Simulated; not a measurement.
# Sr2N2Br2, r2SCAN: a self-consistent calculation at fixed positions

Program: an electronic-structure code (development build), plane waves with its own PAW datasets. The cell is a known structure type with other elements put in, then strained and with its atoms displaced. It was generated, and needn't be a real material.

## Input

Lengths are in Å, energies in eV and positions fractional. Keys for the starting density, mixing and convergence are left out.

```yaml
crystal:
  lattice:
    - [4.221645, 0.003243, 0.000722]
    - [0.003243, 4.25208, 0.019378]
    - [0.001217, 0.032679, 7.064563]
  atoms:
    - { symbol: Sr, position: [0.254678, 0.269144, 0.170859] }
    - { symbol: Sr, position: [0.759931, 0.710733, 0.80693] }
    - { symbol: "N", position: [0.764171, 0.209735, 0.020661] }
    - { symbol: "N", position: [0.195291, 0.756033, 0.006534] }
    - { symbol: Br, position: [0.254442, 0.280819, 0.655106] }
    - { symbol: Br, position: [0.72956, 0.759229, 0.368333] }
kpoints:
  mp_grid: { grid: [4, 4, 3], shift: [0.0, 0.5, 0.5] }
magnetization:
  spin_polarized: false
scf:
  occupations: { method: fermi_dirac, width: 0.0961 }
  lower_state_search: "off"
hamiltonian:
  pseudopotentials: { kind: paw }
  xc: r2scan
basis:
  ecutwfc: 500
```

## Result

- Free energy: -13466.9658 eV per cell, -2244.4943 eV per atom (its zero depends on the PAW datasets)
- Energy extrapolated to zero smearing: -13466.8486 eV per cell
- Valence electrons: 44
- k-points at the start of the run: 24
- Spin: not polarised

Electrons near each atom are the smooth valence density's integral over a sphere (radii in Å: Sr 1.40, N 1.02, Br 1.40). The spheres may overlap, only waves up to 11 Å⁻¹ are summed, and the values aren't ionic charges.

| Atom | Electrons |
|---|---|
| Sr 1 | 8.22 |
| Sr 2 | 8.15 |
| N 3 | 4.47 |
| N 4 | 4.49 |
| Br 5 | 6.12 |
| Br 6 | 6.09 |

Long-wave Fourier components of the smooth valence density, as its integral over the cell times exp(-iG·r), in electrons:

| h k l | d, Å | Re | Im |
|---|---|---|---|
| 0 0 1 | 7.064 | 8.88 | 0.20 |
| 0 1 0 | 4.252 | -1.76 | 0.07 |
| 1 0 0 | 4.222 | 1.30 | 0.17 |
| 0 1 1 | 3.658 | -3.87 | -2.76 |
| 0 1 -1 | 3.628 | 5.03 | 0.50 |
| 1 0 1 | 3.624 | -1.79 | -0.34 |
| 1 0 -1 | 3.623 | 6.02 | -1.66 |
| 0 0 2 | 3.532 | -1.45 | -2.06 |
| 1 1 0 | 2.998 | -8.36 | 1.83 |
| 1 -1 0 | 2.994 | 8.27 | -0.12 |
| 1 1 1 | 2.767 | 6.29 | 0.36 |
| 1 -1 -1 | 2.763 | -7.08 | -1.76 |
| 1 1 -1 | 2.753 | 4.68 | 2.21 |
| 1 -1 1 | 2.750 | -3.82 | -0.11 |

This state isn't known to be the ground state.
